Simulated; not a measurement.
# SeSc, PBE: a self-consistent calculation at fixed positions

Program: an electronic-structure code (development build), plane waves with its own PAW datasets. The cell matches entry 1537916 of the Crystallography Open Database, at 1.014 times its volume per atom.

## Input

Lengths are in Å, energies in eV and positions fractional. Keys for the starting density, mixing and convergence are left out.

```yaml
crystal:
  lattice:
    - [0.0, 2.73072, 2.73072]
    - [2.73072, 0.0, 2.73072]
    - [2.73072, 2.73072, 0.0]
  atoms:
    - { symbol: Se, position: [0.5, 0.5, 0.5] }
    - { symbol: Sc, position: [0.0, 0.0, 0.0] }
kpoints:
  mp_grid: { grid: [6, 6, 6], shift: [0.0, 0.0, 0.0] }
magnetization:
  spin_polarized: false
scf:
  occupations: { method: cold, width: 0.0112 }
  lower_state_search: "off"
hamiltonian:
  pseudopotentials: { kind: paw }
  xc: pbe
basis:
  ecutwfc: 420
```

## Result

- Free energy: -7608.0843 eV per cell, -3804.0422 eV per atom (its zero depends on the PAW datasets)
- Energy extrapolated to zero smearing: -7608.0843 eV per cell
- Valence electrons: 27
- k-points at the start of the run: 16
- Spin: not polarised

Electrons near each atom are the smooth valence density's integral over a sphere (radii in Å: Se 1.40, Sc 1.40). The spheres may overlap, only waves up to 11 Å⁻¹ are summed, and the values aren't ionic charges.

| Atom | Electrons |
|---|---|
| Se 1 | 15.29 |
| Sc 2 | 9.57 |

Long-wave Fourier components of the smooth valence density, as its integral over the cell times exp(-iG·r), in electrons:

| h k l | d, Å | Re | Im |
|---|---|---|---|
| 0 0 1 | 3.153 | -4.68 | 0.00 |
| 0 1 0 | 3.153 | -4.68 | 0.00 |
| 1 0 0 | 3.153 | -4.68 | 0.00 |
| 1 1 1 | 3.153 | -4.68 | 0.00 |
| 0 1 1 | 2.731 | 16.0 | 0.00 |
| 1 0 1 | 2.731 | 16.0 | 0.00 |
| 1 1 0 | 2.731 | 16.0 | 0.00 |
| 0 1 -1 | 1.931 | 11.4 | 0.00 |
| 1 0 -1 | 1.931 | 11.4 | 0.00 |
| 1 1 2 | 1.931 | 11.4 | 0.00 |
| 1 2 1 | 1.931 | 11.4 | 0.00 |
| 1 -1 0 | 1.931 | 11.4 | 0.00 |
| 2 1 1 | 1.931 | 11.4 | 0.00 |
| 0 1 2 | 1.647 | -3.28 | 0.00 |

This state isn't known to be the ground state.
